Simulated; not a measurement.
# AgF11PdNd2, r2SCAN: a self-consistent calculation at fixed positions

Program: an electronic-structure code (development build), plane waves with its own PAW datasets. The cell is a known structure type with other elements put in, at an estimated volume. It was generated, and needn't be a real material.

## Input

Lengths are in Å, energies in eV and positions fractional. Keys for the starting density, mixing and convergence are left out.

```yaml
crystal:
  lattice:
    - [4.914229, 3.673979, 0.0]
    - [4.914229, -3.673979, 0.0]
    - [3.559571, 0.0, -7.386353]
  atoms:
    - { symbol: Ag, position: [0.0, 0.0, 0.0] }
    - { symbol: F, position: [0.233, 0.8, 0.6902] }
    - { symbol: F, position: [0.2, 0.767, 0.3098] }
    - { symbol: F, position: [0.767, 0.2, 0.3098] }
    - { symbol: F, position: [0.8, 0.233, 0.6902] }
    - { symbol: Pd, position: [0.0, 0.0, 0.5] }
    - { symbol: F, position: [0.2777, 0.2777, 0.8882] }
    - { symbol: F, position: [0.7223, 0.7223, 0.1118] }
    - { symbol: F, position: [0.3369, 0.6631, 0.0] }
    - { symbol: F, position: [0.6631, 0.3369, 0.0] }
    - { symbol: Nd, position: [0.5068, 0.5068, 0.7637] }
    - { symbol: Nd, position: [0.4932, 0.4932, 0.2363] }
    - { symbol: F, position: [0.2556, 0.2556, 0.3457] }
    - { symbol: F, position: [0.7444, 0.7444, 0.6543] }
    - { symbol: F, position: [0.5, 0.5, 0.5] }
kpoints:
  mp_grid: { grid: [3, 3, 3], shift: [0.5, 0.5, 0.5] }
magnetization:
  spin_polarized: false
scf:
  occupations: { method: gaussian, width: 0.0354 }
  lower_state_search: standard
hamiltonian:
  pseudopotentials: { kind: paw }
  xc: r2scan
basis:
  ecutwfc: 500
```

## Result

- Free energy: -38192.6409 eV per cell, -2546.1761 eV per atom (its zero depends on the PAW datasets)
- Energy extrapolated to zero smearing: -38192.6218 eV per cell
- Valence electrons: 142
- k-points at the start of the run: 10
- Spin: not polarised

Electrons near each atom are the smooth valence density's integral over a sphere (radii in Å: Ag 1.40, F 0.96, Pd 1.40, Nd 1.40). The spheres may overlap, only waves up to 11 Å⁻¹ are summed, and the values aren't ionic charges.

| Atom | Electrons |
|---|---|
| Ag 1 | 17.65 |
| F 2 | 6.70 |
| F 3 | 6.70 |
| F 4 | 6.70 |
| F 5 | 6.70 |
| Pd 6 | 16.65 |
| F 7 | 6.71 |
| F 8 | 6.71 |
| F 9 | 6.75 |
| F 10 | 6.75 |
| Nd 11 | 11.76 |
| Nd 12 | 11.76 |
| F 13 | 6.70 |
| F 14 | 6.70 |
| F 15 | 6.76 |

Long-wave Fourier components of the smooth valence density, as its integral over the cell times exp(-iG·r), in electrons:

| h k l | d, Å | Re | Im |
|---|---|---|---|
| 0 0 1 | 7.386 | 2.62 | 0.00 |
| 1 0 0 | 5.654 | 0.09 | 0.00 |
| 0 1 0 | 5.654 | 0.09 | 0.00 |
| 0 1 1 | 5.247 | -7.13 | 0.00 |
| 1 0 1 | 5.247 | -7.13 | 0.00 |
| 1 1 1 | 4.834 | 2.52 | 0.00 |
| 1 1 0 | 4.427 | 67.2 | 0.00 |
| 1 0 -1 | 3.988 | -1.25 | 0.00 |
| 0 1 -1 | 3.988 | -1.25 | 0.00 |
| 1 1 2 | 3.747 | 6.98 | 0.00 |
| 0 0 2 | 3.693 | 9.77 | 0.00 |
| 1 -1 0 | 3.674 | 45.7 | 0.00 |
| 1 0 2 | 3.580 | 48.4 | 0.00 |
| 0 1 2 | 3.580 | 48.4 | 0.00 |

This state isn't known to be the ground state.
